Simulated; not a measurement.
# TaAl3, a composed functional: a self-consistent calculation at fixed positions

Program: an electronic-structure code (development build), plane waves with its own PAW datasets. The cell is strained, with displaced atoms. It was generated, and needn't be a real material.

## Input

Lengths are in Å, energies in eV and positions fractional. Keys for the starting density, mixing and convergence are left out.

```yaml
crystal:
  lattice:
    - [0.017296, 3.843739, 0.021753]
    - [3.782175, 0.017296, -0.002961]
    - [1.903027, 1.906336, -4.143379]
  atoms:
    - { symbol: Ta, position: [0.532447, 0.516324, 0.012646] }
    - { symbol: Al, position: [0.980129, 0.989057, 0.012969] }
    - { symbol: Al, position: [0.809277, 0.283982, 0.481523] }
    - { symbol: Al, position: [0.228961, 0.72181, 0.508529] }
kpoints:
  mp_grid: { grid: [3, 4, 3], shift: [0, 0, 0] }
magnetization:
  spin_polarized: false
scf:
  occupations: { method: gaussian, width: 0.2368 }
hamiltonian:
  pseudopotentials: { kind: paw }
  xc:
    exchange: pbe
    correlation: pbe
    exx: { coeff: 0.183, omega: 0.303 }
basis:
  ecutwfc: 420
```

## Result

The hybrid ran on the mesh above. Its free energy and density were then corrected to a 5×5×4 mesh, by adding the change that a PBE run showed between the two meshes.

- Free energy: -11546.5647 eV per cell, -2886.6412 eV per atom (its zero depends on the PAW datasets)
- Valence electrons: 22
- k-points at the start of the run: 19
- Spin: not polarised

Electrons near each atom are the smooth valence density's integral over a sphere (radii in Å: Ta 1.40, Al 1.40). The spheres may overlap, only waves up to 11 Å⁻¹ are summed, and the values aren't ionic charges.

| Atom | Electrons |
|---|---|
| Ta 1 | 11.44 |
| Al 2 | 2.54 |
| Al 3 | 2.53 |
| Al 4 | 2.50 |

Long-wave Fourier components of the smooth valence density, as its integral over the cell times exp(-iG·r), in electrons:

| h k l | d, Å | Re | Im |
|---|---|---|---|
| 0 0 1 | 4.153 | 7.57 | -0.93 |
| 1 0 0 | 3.503 | -6.27 | 1.69 |
| 1 0 1 | 3.473 | -6.89 | 2.29 |
| 0 1 1 | 3.444 | -6.48 | 1.43 |
| 0 1 0 | 3.440 | -7.15 | 0.87 |
| 1 1 1 | 2.708 | 5.07 | -2.09 |
| 1 -1 0 | 2.684 | 5.36 | -0.50 |
| 1 1 0 | 2.276 | 4.09 | -1.29 |
| 1 -1 -1 | 2.263 | 4.24 | -0.09 |
| 1 1 2 | 2.261 | 3.77 | -1.90 |
| 1 0 -1 | 2.259 | -4.16 | 0.53 |
| 1 -1 1 | 2.244 | 4.13 | -0.76 |
| 0 1 2 | 2.236 | -3.97 | 1.05 |
| 1 0 2 | 2.234 | -3.82 | 1.46 |

This state isn't known to be the ground state.
